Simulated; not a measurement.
# Au5K, r2SCAN: a self-consistent calculation at fixed positions

Program: an electronic-structure code (development build), plane waves with its own PAW datasets. The cell is a known structure type with other elements put in, then strained and with its atoms displaced. It was generated, and needn't be a real material.

## Input

Lengths are in Å, energies in eV and positions fractional. Keys for the starting density, mixing and convergence are left out.

```yaml
crystal:
  lattice:
    - [2.931838, 4.882512, 0.069114]
    - [-2.93212, 4.882675, 0.184501]
    - [-0.092107, 0.116882, 4.569683]
  atoms:
    - { symbol: Au, position: [0.371963, 0.312224, 0.046861] }
    - { symbol: Au, position: [0.690628, 0.653001, 0.026653] }
    - { symbol: K, position: [0.009487, 0.974557, 0.971303] }
    - { symbol: Au, position: [0.441666, 0.521314, 0.453725] }
    - { symbol: Au, position: [0.497855, 0.021334, 0.522035] }
    - { symbol: Au, position: [0.951934, 0.521887, 0.497418] }
kpoints:
  mp_grid: { grid: [4, 4, 4], shift: [0.0, 0.0, 0.5] }
magnetization:
  spin_polarized: false
scf:
  occupations: { method: fermi_dirac }
  lower_state_search: "off"
hamiltonian:
  pseudopotentials: { kind: paw }
  xc: r2scan
basis:
  ecutwfc: 500
```

## Result

- Free energy: -67360.0411 eV per cell, -11226.6735 eV per atom (its zero depends on the PAW datasets)
- Energy extrapolated to zero smearing: -67360.0040 eV per cell
- Valence electrons: 104
- k-points at the start of the run: 32
- Spin: not polarised

Electrons near each atom are the smooth valence density's integral over a sphere (radii in Å: Au 1.40, K 1.40). The spheres may overlap, only waves up to 11 Å⁻¹ are summed, and the values aren't ionic charges.

| Atom | Electrons |
|---|---|
| Au 1 | 18.01 |
| Au 2 | 17.94 |
| K 3 | 7.87 |
| Au 4 | 18.01 |
| Au 5 | 17.90 |
| Au 6 | 17.91 |

Long-wave Fourier components of the smooth valence density, as the integral over the cell of the density times exp(-iG·r), in electrons:

| h k l | d, Å | Re | Im |
|---|---|---|---|
| 1 0 0 | 5.027 | -25.3 | 1.75 |
| 0 1 0 | 5.020 | -23.9 | 1.63 |
| 1 1 0 | 4.878 | -23.9 | 4.94 |
| 0 0 1 | 4.562 | -8.68 | -8.29 |
| 0 1 1 | 3.483 | 4.77 | 7.63 |
| 1 1 1 | 3.421 | 9.03 | -2.50 |
| 1 0 -1 | 3.391 | 6.14 | -2.46 |
| 1 0 1 | 3.366 | 2.34 | 9.23 |
| 0 1 -1 | 3.279 | 6.70 | -10.9 |
| 1 1 -1 | 3.249 | 4.52 | 0.45 |
| 1 -1 0 | 2.930 | 14.9 | -9.08 |
| 2 1 0 | 2.845 | 18.0 | -18.6 |
| 1 2 0 | 2.842 | 16.1 | 3.71 |
| 2 0 0 | 2.514 | 21.6 | 15.0 |

This state isn't known to be the ground state.
